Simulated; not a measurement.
# TbO3AsBrBi2, a composed functional +U: a self-consistent calculation at fixed positions

Program: an electronic-structure code (development build), plane waves with its own PAW datasets. The cell is a crystal's, with a point defect. It was generated, and needn't be a real material.

## Input

Lengths are in Å, energies in eV and positions fractional. Keys for the starting density, mixing and convergence are left out.

```yaml
crystal:
  lattice:
    - [3.782851, -0.062147, 0.028798]
    - [-0.062147, 3.901102, -0.046039]
    - [0.067963, -0.108653, 9.124192]
  atoms:
    - { symbol: Tb, position: [0.000846, 0.977855, 0.995153] }
    - { symbol: O, position: [0.487877, 0.997753, 0.834599] }
    - { symbol: O, position: [0.022717, 0.524283, 0.840282] }
    - { symbol: O, position: [0.469415, 0.029517, 0.152308] }
    - { symbol: As, position: [0.013167, 0.481401, 0.158942] }
    - { symbol: Br, position: [0.992269, 0.993526, 0.503991] }
    - { symbol: Bi, position: [0.501183, 0.481028, 0.715237] }
    - { symbol: Bi, position: [0.526761, 0.498142, 0.257256] }
kpoints:
  mp_grid: { grid: [5, 5, 2], shift: [0.5, 0.0, 0.0] }
magnetization:
  spin_polarized: false
scf:
  occupations: { method: fermi_dirac, width: 0.1143 }
hamiltonian:
  pseudopotentials: { kind: paw }
  xc: { exchange: { b88: 0.46, pbe: 0.54 }, correlation: pbe }
  hubbard: { projectors: atomic, sites: [{ species: Tb, l: f, u_eff: 4.67 }] }
total_charge: -1
basis:
  ecutwfc: 420
```

## Result

- Free energy: -44119.3760 eV per cell, -5514.9220 eV per atom (its zero depends on the PAW datasets)
- Energy extrapolated to zero smearing: -44119.3508 eV per cell
- Valence electrons: 90
- k-points at the start of the run: 26
- Spin: not polarised

Electrons near each atom are the smooth valence density's integral over a sphere (radii in Å: Tb 1.40, O 0.95, As 1.40, Br 1.40, Bi 1.40). The spheres may overlap, only waves up to 11 Å⁻¹ are summed, and the values aren't ionic charges.

| Atom | Electrons |
|---|---|
| Tb 1 | 17.30 |
| O 2 | 5.73 |
| O 3 | 5.74 |
| O 4 | 5.82 |
| As 5 | 15.93 |
| Br 6 | 6.17 |
| Bi 7 | 12.87 |
| Bi 8 | 13.89 |

Eigenvalues of the Hubbard occupation matrices (for one spin):

- Tb 1 4f: 0.02 0.03 0.15 1.00 1.00 1.00 1.00

Long-wave Fourier components of the smooth valence density, as its integral over the cell times exp(-iG·r), in electrons:

| h k l | d, Å | Re | Im |
|---|---|---|---|
| 0 0 1 | 9.121 | 24.9 | -6.51 |
| 0 0 2 | 4.561 | -12.9 | -9.86 |
| 0 1 0 | 3.899 | -8.43 | -0.66 |
| 1 0 0 | 3.781 | 5.15 | -1.19 |
| 0 1 -1 | 3.616 | 10.0 | -5.43 |
| 0 1 1 | 3.555 | 6.68 | 7.57 |
| 1 0 1 | 3.511 | 16.1 | -6.93 |
| 1 0 -1 | 3.475 | 14.4 | 3.04 |
| 0 0 3 | 3.041 | -8.99 | 0.79 |
| 0 1 -2 | 2.998 | 34.6 | -4.97 |
| 1 0 2 | 2.932 | 25.5 | -2.07 |
| 0 1 2 | 2.930 | 27.9 | 10.9 |
| 1 0 -2 | 2.890 | 26.6 | 1.65 |
| 1 -1 0 | 2.759 | 5.38 | -3.70 |

This state isn't known to be the ground state.
